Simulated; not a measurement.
# TmHo3, r2SCAN: a self-consistent calculation at fixed positions

Program: an electronic-structure code (development build), plane waves with its own PAW datasets. The cell is a known structure type with other elements put in, then strained and with its atoms displaced. It was generated, and needn't be a real material.

## Input

Lengths are in Å, energies in eV and positions fractional. Keys for the starting density, mixing and convergence are left out.

```yaml
crystal:
  lattice:
    - [4.457111, -0.101303, -0.11514]
    - [-0.101303, 4.660878, 0.02186]
    - [-0.11514, 0.02186, 4.533849]
  atoms:
    - { symbol: Tm, position: [0.983658, 0.018536, 0.976818] }
    - { symbol: Ho, position: [0.002906, 0.518745, 0.508359] }
    - { symbol: Ho, position: [0.484532, 0.026666, 0.5155] }
    - { symbol: Ho, position: [0.498501, 0.476257, 0.03958] }
kpoints:
  mp_grid: { grid: [4, 4, 4], shift: [0.0, 0.5, 0.5] }
magnetization:
  spin_polarized: false
scf:
  occupations: { method: fermi_dirac }
hamiltonian:
  pseudopotentials: { kind: paw }
  xc: r2scan
basis:
  ecutwfc: 500
```

## Result

- Free energy: -46904.1446 eV per cell, -11726.0362 eV per atom (its zero depends on the PAW datasets)
- Energy extrapolated to zero smearing: -46903.5795 eV per cell
- Valence electrons: 86
- k-points at the start of the run: 32
- Spin: not polarised

Electrons near each atom are the smooth valence density's integral over a sphere (radii in Å: Tm 1.40, Ho 1.40). The spheres may overlap, only waves up to 11 Å⁻¹ are summed, and the values aren't ionic charges.

| Atom | Electrons |
|---|---|
| Tm 1 | 21.15 |
| Ho 2 | 19.20 |
| Ho 3 | 19.21 |
| Ho 4 | 19.21 |

Long-wave Fourier components of the smooth valence density, as its integral over the cell times exp(-iG·r), in electrons:

| h k l | d, Å | Re | Im |
|---|---|---|---|
| 0 1 0 | 4.657 | 2.07 | -5.64 |
| 0 0 1 | 4.529 | 1.52 | 1.13 |
| 1 0 0 | 4.449 | 2.11 | -0.15 |
| 1 -1 0 | 3.291 | 2.23 | -3.57 |
| 0 1 1 | 3.260 | 2.55 | 3.22 |
| 1 0 -1 | 3.258 | 2.41 | -2.08 |
| 0 1 -1 | 3.234 | 2.79 | -9.66 |
| 1 1 0 | 3.149 | 2.22 | 4.83 |
| 1 0 1 | 3.096 | 2.15 | 8.14 |
| 1 -1 -1 | 2.719 | 51.4 | 8.81 |
| 1 1 -1 | 2.623 | 49.9 | 1.84 |
| 1 -1 1 | 2.609 | 48.8 | 3.11 |
| 1 1 1 | 2.549 | 49.4 | -3.43 |
| 0 2 0 | 2.329 | 44.7 | -6.03 |

This state isn't known to be the ground state.
